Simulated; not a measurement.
# Cs2SmAuCl6, PBE: a self-consistent calculation at fixed positions

Program: an electronic-structure code (development build), plane waves with its own PAW datasets. The cell is a known structure type with other elements put in, then strained and with its atoms displaced. It was generated, and needn't be a real material.

## Input

Lengths are in Å, energies in eV and positions fractional. Keys for the starting density, mixing and convergence are left out.

```yaml
crystal:
  lattice:
    - [0.054771, 5.096059, 5.1151]
    - [5.222703, -0.028312, 5.198184]
    - [5.175855, 5.132295, 0.018536]
  atoms:
    - { symbol: Cs, position: [0.232244, 0.28334, 0.236704] }
    - { symbol: Cs, position: [0.725443, 0.786146, 0.751072] }
    - { symbol: Sm, position: [0.53277, 0.45244, 0.523878] }
    - { symbol: Au, position: [0.012378, 0.983564, 0.981176] }
    - { symbol: Cl, position: [0.733755, 0.287571, 0.221162] }
    - { symbol: Cl, position: [0.322123, 0.731125, 0.215985] }
    - { symbol: Cl, position: [0.329651, 0.738734, 0.73659] }
    - { symbol: Cl, position: [0.722684, 0.233076, 0.776189] }
    - { symbol: Cl, position: [0.243873, 0.244903, 0.746246] }
    - { symbol: Cl, position: [0.725976, 0.712828, 0.337126] }
kpoints:
  mp_grid: { grid: [3, 3, 3], shift: [0.5, 0.5, 0.5] }
magnetization:
  spin_polarized: false
scf:
  occupations: { method: fermi_dirac }
  lower_state_search: "off"
hamiltonian:
  pseudopotentials: { kind: paw }
  xc: pbe
basis:
  ecutwfc: 420
```

## Result

- Free energy: -39221.9640 eV per cell, -3922.1964 eV per atom (its zero depends on the PAW datasets)
- Energy extrapolated to zero smearing: -39221.5574 eV per cell
- Valence electrons: 95
- k-points at the start of the run: 14
- Spin: not polarised

Electrons near each atom are the smooth valence density's integral over a sphere (radii in Å: Cs 1.40, Sm 1.40, Au 1.40, Cl 1.28). The spheres may overlap, only waves up to 11 Å⁻¹ are summed, and the values aren't ionic charges.

| Atom | Electrons |
|---|---|
| Cs 1 | 6.70 |
| Cs 2 | 6.72 |
| Sm 3 | 14.14 |
| Au 4 | 17.70 |
| Cl 5 | 6.29 |
| Cl 6 | 6.25 |
| Cl 7 | 6.30 |
| Cl 8 | 6.42 |
| Cl 9 | 6.30 |
| Cl 10 | 6.34 |

Long-wave Fourier components of the smooth valence density, as its integral over the cell times exp(-iG·r), in electrons:

| h k l | d, Å | Re | Im |
|---|---|---|---|
| 0 1 0 | 6.006 | 0.91 | -2.10 |
| 1 1 1 | 5.962 | 5.27 | 2.66 |
| 0 0 1 | 5.934 | 3.60 | 4.86 |
| 1 0 0 | 5.879 | -4.39 | 2.46 |
| 0 1 1 | 5.171 | 26.9 | 7.03 |
| 1 1 0 | 5.146 | 27.0 | -3.34 |
| 1 0 1 | 5.128 | 26.1 | -6.96 |
| 1 2 1 | 3.684 | 22.5 | 5.73 |
| 0 1 -1 | 3.656 | 23.0 | -3.65 |
| 1 1 2 | 3.644 | 21.6 | -1.09 |
| 1 -1 0 | 3.638 | 22.9 | -1.89 |
| 1 0 -1 | 3.612 | 23.3 | -3.83 |
| 2 1 1 | 3.610 | 22.0 | -3.08 |
| 0 2 1 | 3.134 | 4.08 | -0.34 |

This state isn't known to be the ground state.
